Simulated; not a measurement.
# Ag, r2SCAN: a self-consistent calculation at fixed positions

Program: an electronic-structure code (development build), plane waves with its own PAW datasets. The system is an isolated atom, molecule or cluster in a periodic box.

## Input

Lengths are in Å, energies in eV and positions fractional. Keys for the starting density, mixing and convergence are left out.

```yaml
crystal:
  lattice:
    - [10.045498, 0.0, 0.0]
    - [0.0, 10.165957, 0.0]
    - [0.0, 0.0, 10.40141]
  atoms:
    - { symbol: Ag, position: [0.5, 0.5, 0.5], spin: 1.0 }
kpoints:
  mp_grid: { grid: [1, 1, 1], shift: [0.0, 0.0, 0.0] }
magnetization:
  spin_polarized: true
scf:
  occupations: { method: fermi_dirac, width: 0.0204 }
hamiltonian:
  pseudopotentials: { kind: paw }
  xc: r2scan
basis:
  ecutwfc: 500
```

## Result

- Free energy: -7601.0769 eV per cell, -7601.0769 eV per atom (its zero depends on the PAW datasets)
- Energy extrapolated to zero smearing: -7601.0769 eV per cell
- Valence electrons: 19
- k-points at the start of the run: 1
- Spin: collinear
- Total spin moment of the cell: about 1.0 μB

Electrons near each atom are the smooth valence density's integral over a sphere (radii in Å: Ag 1.40). The spheres may overlap, only waves up to 11 Å⁻¹ are summed, and the values aren't ionic charges. The spin moments are the program's own, from other spheres that don't overlap.

| Atom | Electrons | Spin moment, μB |
|---|---|---|
| Ag 1 | 17.81 | 1.00 |

Long-wave Fourier components of the smooth valence density, as its integral over the cell times exp(-iG·r), in electrons:

| h k l | d, Å | Re | Im |
|---|---|---|---|
| 0 0 1 | 10.401 | -18.3 | 0.00 |
| 0 1 0 | 10.166 | -18.2 | 0.00 |
| 1 0 0 | 10.046 | -18.2 | 0.00 |
| 0 1 1 | 7.270 | 17.6 | 0.00 |
| 0 1 -1 | 7.270 | 17.6 | 0.00 |
| 1 0 1 | 7.226 | 17.5 | 0.00 |
| 1 0 -1 | 7.226 | 17.5 | 0.00 |
| 1 1 0 | 7.145 | 17.5 | 0.00 |
| 1 -1 0 | 7.145 | 17.5 | 0.00 |
| 1 1 1 | 5.890 | -16.9 | 0.00 |
| 1 1 -1 | 5.890 | -16.9 | 0.00 |
| 1 -1 1 | 5.890 | -16.9 | 0.00 |
| 1 -1 -1 | 5.890 | -16.9 | 0.00 |
| 0 0 2 | 5.201 | 16.4 | 0.00 |

This state isn't known to be the ground state.
